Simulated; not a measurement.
# Sb2Mg2Cu2, PBE: a self-consistent calculation at fixed positions

Program: an electronic-structure code (development build), plane waves with its own PAW datasets. The cell is disordered. It was generated, and needn't be a real material.

## Input

Lengths are in Å, energies in eV and positions fractional. Keys for the starting density, mixing and convergence are left out.

```yaml
crystal:
  lattice:
    - [5.918957, -1.58137, 0.183154]
    - [-0.527042, 4.629919, -0.370403]
    - [0.175954, 1.152051, 4.83153]
  atoms:
    - { symbol: Sb, position: [0.404644, 0.608094, 0.227241] }
    - { symbol: Sb, position: [0.486536, 0.0979, 0.494609] }
    - { symbol: Mg, position: [0.00687, 0.202854, 0.559574] }
    - { symbol: Mg, position: [0.641131, 0.62746, 0.747986] }
    - { symbol: Cu, position: [0.273052, 0.083818, 0.986302] }
    - { symbol: Cu, position: [0.877871, 0.667973, 0.262395] }
kpoints:
  mp_grid: { grid: [3, 4, 4], shift: [0.5, 0.0, 0.0] }
magnetization:
  spin_polarized: false
scf:
  occupations: { method: fermi_dirac }
  lower_state_search: "off"
hamiltonian:
  pseudopotentials: { kind: paw }
  xc: pbe
basis:
  ecutwfc: 420
```

## Result

- Free energy: -30064.6355 eV per cell, -5010.7726 eV per atom (its zero depends on the PAW datasets)
- Energy extrapolated to zero smearing: -30064.5924 eV per cell
- Valence electrons: 88
- k-points at the start of the run: 26
- Spin: not polarised

Electrons near each atom are the smooth valence density's integral over a sphere (radii in Å: Sb 1.40, Mg 1.40, Cu 1.40). The spheres may overlap, only waves up to 11 Å⁻¹ are summed, and the values aren't ionic charges.

| Atom | Electrons |
|---|---|
| Sb 1 | 13.30 |
| Sb 2 | 13.27 |
| Mg 3 | 8.87 |
| Mg 4 | 9.06 |
| Cu 5 | 18.44 |
| Cu 6 | 18.31 |

Long-wave Fourier components of the smooth valence density, as the integral over the cell of the density times exp(-iG·r), in electrons:

| h k l | d, Å | Re | Im |
|---|---|---|---|
| 1 0 0 | 5.691 | -9.67 | -6.92 |
| 0 0 1 | 4.905 | -2.57 | -16.2 |
| 0 1 0 | 4.292 | 3.31 | 4.75 |
| 1 -1 0 | 4.274 | 15.8 | -20.8 |
| 1 0 1 | 3.837 | -0.52 | -21.2 |
| 1 0 -1 | 3.605 | -1.95 | -11.2 |
| 0 1 1 | 3.523 | 20.1 | 16.3 |
| 1 -1 -1 | 3.420 | 17.3 | -14.4 |
| 1 -1 1 | 3.056 | 3.74 | -9.17 |
| 0 1 -1 | 2.999 | -12.9 | -6.89 |
| 1 1 0 | 2.942 | -20.7 | -17.0 |
| 2 -1 0 | 2.924 | 5.69 | -0.87 |
| 2 0 0 | 2.845 | 3.80 | 20.2 |
| 1 1 1 | 2.699 | 12.4 | -4.54 |

This state isn't known to be the ground state.
